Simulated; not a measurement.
# O2Y5SMn, r2SCAN +U: a self-consistent calculation at fixed positions

Program: an electronic-structure code (development build), plane waves with its own PAW datasets. The cell is a known structure type with other elements put in, at an estimated volume. It was generated, and needn't be a real material.

## Input

Lengths are in Å, energies in eV and positions fractional. Keys for the starting density, mixing and convergence are left out.

```yaml
crystal:
  lattice:
    - [4.92451063, 0.0, 0.0]
    - [0.0, 4.92451063, 0.0]
    - [0.0, 0.0, 8.75018364]
  atoms:
    - { symbol: O, position: [0.0, 0.0, 0.2191] }
    - { symbol: O, position: [0.0, 0.0, 0.7809] }
    - { symbol: "Y", position: [0.0, 0.5, 0.2575] }
    - { symbol: "Y", position: [0.5, 0.0, 0.2575] }
    - { symbol: "Y", position: [0.0, 0.5, 0.7425] }
    - { symbol: "Y", position: [0.5, 0.0, 0.7425] }
    - { symbol: S, position: [0.5, 0.5, 0.5] }
    - { symbol: "Y", position: [0.0, 0.0, 0.5] }
    - { symbol: Mn, position: [0.0, 0.0, 0.0] }
kpoints:
  mp_grid: { grid: [4, 4, 2], shift: [0.0, 0.0, 0.5] }
magnetization:
  spin_polarized: false
scf:
  occupations: { method: fermi_dirac }
  lower_state_search: "off"
hamiltonian:
  pseudopotentials: { kind: paw }
  xc: r2scan
  hubbard:
    projectors: all-electron-ortho-atomic
    sites: [{ species: Mn, l: d, u_eff: 2.51 }]
basis:
  ecutwfc: 500
```

## Result

- Free energy: -25245.6125 eV per cell, -2805.0681 eV per atom (its zero depends on the PAW datasets)
- Energy extrapolated to zero smearing: -25245.4390 eV per cell
- Valence electrons: 88
- k-points at the start of the run: 6
- Spin: not polarised

Electrons near each atom are the smooth valence density's integral over a sphere (radii in Å: O 0.95, Y 1.40, S 1.32, Mn 1.40). The spheres may overlap, only waves up to 11 Å⁻¹ are summed, and the values aren't ionic charges.

| Atom | Electrons |
|---|---|
| O 1 | 5.71 |
| O 2 | 5.71 |
| Y 3 | 8.86 |
| Y 4 | 8.86 |
| Y 5 | 8.86 |
| Y 6 | 8.86 |
| S 7 | 5.12 |
| Y 8 | 9.08 |
| Mn 9 | 14.65 |

Eigenvalues of the Hubbard occupation matrices (for one spin):

- Mn 9 3d: 0.05 0.31 0.80 0.80 0.93

Long-wave Fourier components of the smooth valence density, as its integral over the cell times exp(-iG·r), in electrons:

| h k l | d, Å | Re | Im |
|---|---|---|---|
| 0 0 1 | 8.750 | -0.61 | 0.00 |
| 0 1 0 | 4.925 | 27.1 | 0.00 |
| 1 0 0 | 4.925 | 27.1 | 0.00 |
| 0 0 2 | 4.375 | -14.7 | 0.00 |
| 0 1 1 | 4.292 | 11.0 | 0.00 |
| 0 1 -1 | 4.292 | 11.0 | 0.00 |
| 1 0 1 | 4.292 | 11.0 | 0.00 |
| 1 0 -1 | 4.292 | 11.0 | 0.00 |
| 1 1 0 | 3.482 | 6.03 | 0.00 |
| 1 -1 0 | 3.482 | 6.03 | 0.00 |
| 0 1 2 | 3.271 | 4.95 | 0.00 |
| 0 1 -2 | 3.271 | 4.95 | 0.00 |
| 1 0 2 | 3.271 | 4.95 | 0.00 |
| 1 0 -2 | 3.271 | 4.95 | 0.00 |

This state isn't known to be the ground state.
